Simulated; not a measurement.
# PtTl2Br5, r2SCAN: a self-consistent calculation at fixed positions

Program: an electronic-structure code (development build), plane waves with its own PAW datasets. The cell is a crystal's, with a point defect. It was generated, and needn't be a real material.

## Input

Lengths are in Å, energies in eV and positions fractional. Keys for the starting density, mixing and convergence are left out.

```yaml
crystal:
  lattice:
    - [-0.045057, 5.421992, 5.179889]
    - [5.033932, 0.141299, 4.993532]
    - [5.154316, 5.35602, 0.020915]
  atoms:
    - { symbol: Pt, position: [0.016184, 0.00289, 0.006755] }
    - { symbol: Tl, position: [0.240507, 0.234428, 0.249667] }
    - { symbol: Tl, position: [0.761736, 0.771901, 0.731175] }
    - { symbol: Br, position: [0.778743, 0.238808, 0.218868] }
    - { symbol: Br, position: [0.252033, 0.772447, 0.747892] }
    - { symbol: Br, position: [0.755448, 0.270083, 0.766901] }
    - { symbol: Br, position: [0.229436, 0.243462, 0.776445] }
    - { symbol: Br, position: [0.782436, 0.753367, 0.211986] }
kpoints:
  mp_grid: { grid: [3, 3, 3], shift: [0.0, 0.5, 0.0] }
magnetization:
  spin_polarized: false
scf:
  occupations: { method: fermi_dirac }
  lower_state_search: "off"
hamiltonian:
  pseudopotentials: { kind: paw }
  xc: r2scan
basis:
  ecutwfc: 500
```

## Result

- Free energy: -49422.4588 eV per cell, -6177.8074 eV per atom (its zero depends on the PAW datasets)
- Energy extrapolated to zero smearing: -49422.3967 eV per cell
- Valence electrons: 79
- k-points at the start of the run: 14
- Spin: not polarised

Electrons near each atom are the smooth valence density's integral over a sphere (radii in Å: Pt 1.40, Tl 1.40, Br 1.40). The spheres may overlap, only waves up to 11 Å⁻¹ are summed, and the values aren't ionic charges.

| Atom | Electrons |
|---|---|
| Pt 1 | 17.17 |
| Tl 2 | 11.08 |
| Tl 3 | 11.08 |
| Br 4 | 6.24 |
| Br 5 | 6.09 |
| Br 6 | 6.01 |
| Br 7 | 6.24 |
| Br 8 | 6.12 |

Long-wave Fourier components of the smooth valence density, as its integral over the cell times exp(-iG·r), in electrons:

| h k l | d, Å | Re | Im |
|---|---|---|---|
| 1 0 0 | 6.082 | 20.0 | 3.98 |
| 1 1 1 | 6.005 | 15.4 | 2.93 |
| 0 0 1 | 5.981 | 18.2 | 5.14 |
| 0 1 0 | 5.793 | 18.7 | -5.90 |
| 1 0 1 | 5.315 | 10.5 | -2.48 |
| 0 1 1 | 5.114 | -0.25 | -3.14 |
| 1 1 0 | 5.071 | 0.08 | -3.13 |
| 2 1 1 | 3.745 | 24.9 | -2.50 |
| 1 1 2 | 3.714 | 25.2 | 0.12 |
| 1 0 -1 | 3.662 | 18.0 | 0.47 |
| 1 -1 0 | 3.657 | 25.1 | -1.09 |
| 0 1 -1 | 3.597 | 24.6 | -1.74 |
| 1 2 1 | 3.543 | 16.4 | -3.09 |
| 2 1 2 | 3.219 | 12.1 | -6.32 |

This state isn't known to be the ground state.
